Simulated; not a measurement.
# GeBaGaH, r2SCAN: a self-consistent calculation at fixed positions

Program: an electronic-structure code (development build), plane waves with its own PAW datasets. The cell is a crystal's, with a point defect. It was generated, and needn't be a real material.

## Input

Lengths are in Å, energies in eV and positions fractional. Keys for the starting density, mixing and convergence are left out.

```yaml
crystal:
  lattice:
    - [2.212297, 3.827535, 0.001286]
    - [-2.190475, 3.814936, -0.000115]
    - [0.001686, 0.000814, 5.286413]
  atoms:
    - { symbol: Ge, position: [0.658969, 0.631917, 0.536042] }
    - { symbol: Ba, position: [0.005314, 0.995589, 0.007227] }
    - { symbol: Ga, position: [0.355354, 0.31254, 0.430084] }
    - { symbol: H, position: [0.680112, 0.64782, 0.885437] }
kpoints:
  mp_grid: { grid: [5, 5, 4], shift: [0.5, 0.0, 0.0] }
magnetization:
  spin_polarized: false
scf:
  occupations: { method: methfessel_paxton, width: 0.0374 }
  lower_state_search: "off"
hamiltonian:
  pseudopotentials: { kind: paw }
  xc: r2scan
basis:
  ecutwfc: 500
```

## Result

- Free energy: -14075.2587 eV per cell, -3518.8147 eV per atom (its zero depends on the PAW datasets)
- Energy extrapolated to zero smearing: -14075.2587 eV per cell
- Valence electrons: 38
- k-points at the start of the run: 51
- Spin: not polarised

Electrons near each atom are the smooth valence density's integral over a sphere (radii in Å: Ge 1.40, Ba 1.40, Ga 1.40, H 0.66). The spheres may overlap, only waves up to 11 Å⁻¹ are summed, and the values aren't ionic charges.

| Atom | Electrons |
|---|---|
| Ge 1 | 12.93 |
| Ba 2 | 7.37 |
| Ga 3 | 12.06 |
| H 4 | 0.65 |

Long-wave Fourier components of the smooth valence density, as the integral over the cell of the density times exp(-iG·r), in electrons:

| h k l | d, Å | Re | Im |
|---|---|---|---|
| 0 0 1 | 5.286 | -14.7 | -1.85 |
| 1 0 0 | 3.824 | -7.70 | 1.64 |
| 1 1 0 | 3.821 | -3.37 | -2.37 |
| 0 1 0 | 3.805 | -6.94 | -0.67 |
| 1 0 1 | 3.100 | 8.23 | -0.19 |
| 1 0 -1 | 3.098 | 19.1 | -1.99 |
| 1 1 1 | 3.097 | 16.0 | 2.56 |
| 1 1 -1 | 3.096 | 3.85 | 0.46 |
| 0 1 -1 | 3.089 | 18.6 | 1.60 |
| 0 1 1 | 3.088 | 7.20 | 0.79 |
| 0 0 2 | 2.643 | 16.1 | 2.94 |
| 2 1 0 | 2.210 | 16.8 | 1.23 |
| 1 -1 0 | 2.201 | 16.9 | -3.51 |
| 1 2 0 | 2.200 | 16.2 | 4.62 |

This state isn't known to be the ground state.
